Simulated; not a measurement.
# Zr3In, r2SCAN: a self-consistent calculation at fixed positions

Program: an electronic-structure code (development build), plane waves with its own PAW datasets. The cell is strained, with displaced atoms. It was generated, and needn't be a real material.

## Input

Lengths are in Å, energies in eV and positions fractional. Keys for the starting density, mixing and convergence are left out.

```yaml
crystal:
  lattice:
    - [4.383887, -0.033526, 0.018396]
    - [-0.033526, 4.452991, -0.015869]
    - [0.018396, -0.015869, 4.43076]
  atoms:
    - { symbol: Zr, position: [0.995328, 0.519196, 0.450855] }
    - { symbol: Zr, position: [0.535707, 0.983026, 0.50918] }
    - { symbol: Zr, position: [0.49875, 0.488593, 0.992922] }
    - { symbol: In, position: [0.037702, 0.022799, 0.016088] }
kpoints:
  mp_grid: { grid: [4, 4, 4], shift: [0.0, 0.5, 0.5] }
magnetization:
  spin_polarized: false
scf:
  occupations: { method: gaussian, width: 0.0245 }
  lower_state_search: "off"
hamiltonian:
  pseudopotentials: { kind: paw }
  xc: r2scan
basis:
  ecutwfc: 500
```

## Result

- Free energy: -18197.5529 eV per cell, -4549.3882 eV per atom (its zero depends on the PAW datasets)
- Energy extrapolated to zero smearing: -18197.5524 eV per cell
- Valence electrons: 49
- k-points at the start of the run: 32
- Spin: not polarised

Electrons near each atom are the smooth valence density's integral over a sphere (radii in Å: Zr 1.40, In 1.40). The spheres may overlap, only waves up to 11 Å⁻¹ are summed, and the values aren't ionic charges.

| Atom | Electrons |
|---|---|
| Zr 1 | 10.14 |
| Zr 2 | 10.10 |
| Zr 3 | 10.11 |
| In 4 | 11.76 |

Long-wave Fourier components of the smooth valence density, as its integral over the cell times exp(-iG·r), in electrons:

| h k l | d, Å | Re | Im |
|---|---|---|---|
| 0 1 0 | 4.452 | 1.36 | -0.09 |
| 0 0 1 | 4.431 | 1.80 | -2.75 |
| 1 0 0 | 4.383 | 1.37 | -0.26 |
| 0 1 -1 | 3.152 | 1.27 | -4.15 |
| 1 -1 0 | 3.148 | 2.12 | -0.05 |
| 0 1 1 | 3.130 | 1.48 | -1.77 |
| 1 0 1 | 3.129 | 1.44 | -6.72 |
| 1 0 -1 | 3.103 | 1.84 | -0.19 |
| 1 1 0 | 3.100 | 1.24 | -1.15 |
| 1 -1 1 | 2.579 | 20.0 | -1.04 |
| 1 -1 -1 | 2.553 | 20.4 | -2.49 |
| 1 1 1 | 2.541 | 19.6 | -2.18 |
| 1 1 -1 | 2.539 | 19.9 | -3.71 |
| 0 2 0 | 2.226 | 16.5 | -1.16 |

This state isn't known to be the ground state.
